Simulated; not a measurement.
# RbO8AuSe2, PBE: a self-consistent calculation at fixed positions

Program: an electronic-structure code (development build), plane waves with its own PAW datasets. The cell is strained, with displaced atoms. It was generated, and needn't be a real material.

## Input

Lengths are in Å, energies in eV and positions fractional. Keys for the starting density, mixing and convergence are left out.

```yaml
crystal:
  lattice:
    - [-0.017872, 5.069163, -0.000498]
    - [5.506983, -2.553024, -0.157458]
    - [3.550345, -0.010629, -6.636336]
  atoms:
    - { symbol: Rb, position: [0.501814, 0.979215, 0.497332] }
    - { symbol: O, position: [0.637449, 0.342033, 0.082171] }
    - { symbol: O, position: [0.298647, 0.642748, 0.909356] }
    - { symbol: Au, position: [0.999318, 0.018735, 0.99831] }
    - { symbol: O, position: [0.382875, 0.263575, 0.779661] }
    - { symbol: O, position: [0.181399, 0.787106, 0.195239] }
    - { symbol: O, position: [0.612022, 0.75784, 0.238234] }
    - { symbol: O, position: [0.846749, 0.226555, 0.815195] }
    - { symbol: Se, position: [0.70385, 0.403793, 0.842205] }
    - { symbol: Se, position: [0.323265, 0.616805, 0.155073] }
    - { symbol: O, position: [0.871028, 0.740659, 0.665887] }
    - { symbol: O, position: [0.143071, 0.301485, 0.331775] }
kpoints:
  mp_grid: { grid: [4, 4, 3], shift: [0.0, 0.0, 0.5] }
magnetization:
  spin_polarized: false
scf:
  occupations: { method: fermi_dirac }
  lower_state_search: "off"
hamiltonian:
  pseudopotentials: { kind: paw }
  xc: pbe
basis:
  ecutwfc: 420
```

## Result

- Free energy: -31880.5006 eV per cell, -2656.7084 eV per atom (its zero depends on the PAW datasets)
- Energy extrapolated to zero smearing: -31880.4983 eV per cell
- Valence electrons: 108
- k-points at the start of the run: 26
- Spin: not polarised

Electrons near each atom are the smooth valence density's integral over a sphere (radii in Å: Rb 1.40, O 0.95, Au 1.40, Se 1.40). The spheres may overlap, only waves up to 11 Å⁻¹ are summed, and the values aren't ionic charges.

| Atom | Electrons |
|---|---|
| Rb 1 | 7.48 |
| O 2 | 5.71 |
| O 3 | 5.57 |
| Au 4 | 18.24 |
| O 5 | 5.79 |
| O 6 | 5.87 |
| O 7 | 5.78 |
| O 8 | 5.99 |
| Se 9 | 18.20 |
| Se 10 | 18.30 |
| O 11 | 5.71 |
| O 12 | 5.83 |

Long-wave Fourier components of the smooth valence density, as its integral over the cell times exp(-iG·r), in electrons:

| h k l | d, Å | Re | Im |
|---|---|---|---|
| 0 0 1 | 6.532 | 34.8 | 0.15 |
| 0 1 1 | 5.311 | 14.1 | -4.63 |
| 0 1 0 | 4.773 | -5.53 | 0.27 |
| 1 -1 0 | 4.489 | 2.45 | 3.62 |
| 1 0 0 | 4.466 | -1.37 | -1.07 |
| 1 -1 -1 | 4.182 | -16.2 | -0.39 |
| 1 0 1 | 4.166 | -14.6 | 3.05 |
| 0 1 2 | 3.678 | 46.1 | -4.58 |
| 1 -1 1 | 3.353 | 26.6 | 0.73 |
| 1 0 -1 | 3.342 | 27.3 | -3.92 |
| 0 0 2 | 3.266 | -7.58 | 1.87 |
| 0 1 -1 | 3.175 | -21.9 | -1.64 |
| 1 -1 -2 | 2.994 | 1.36 | 1.93 |
| 1 0 2 | 2.988 | -0.60 | 2.91 |

This state isn't known to be the ground state.
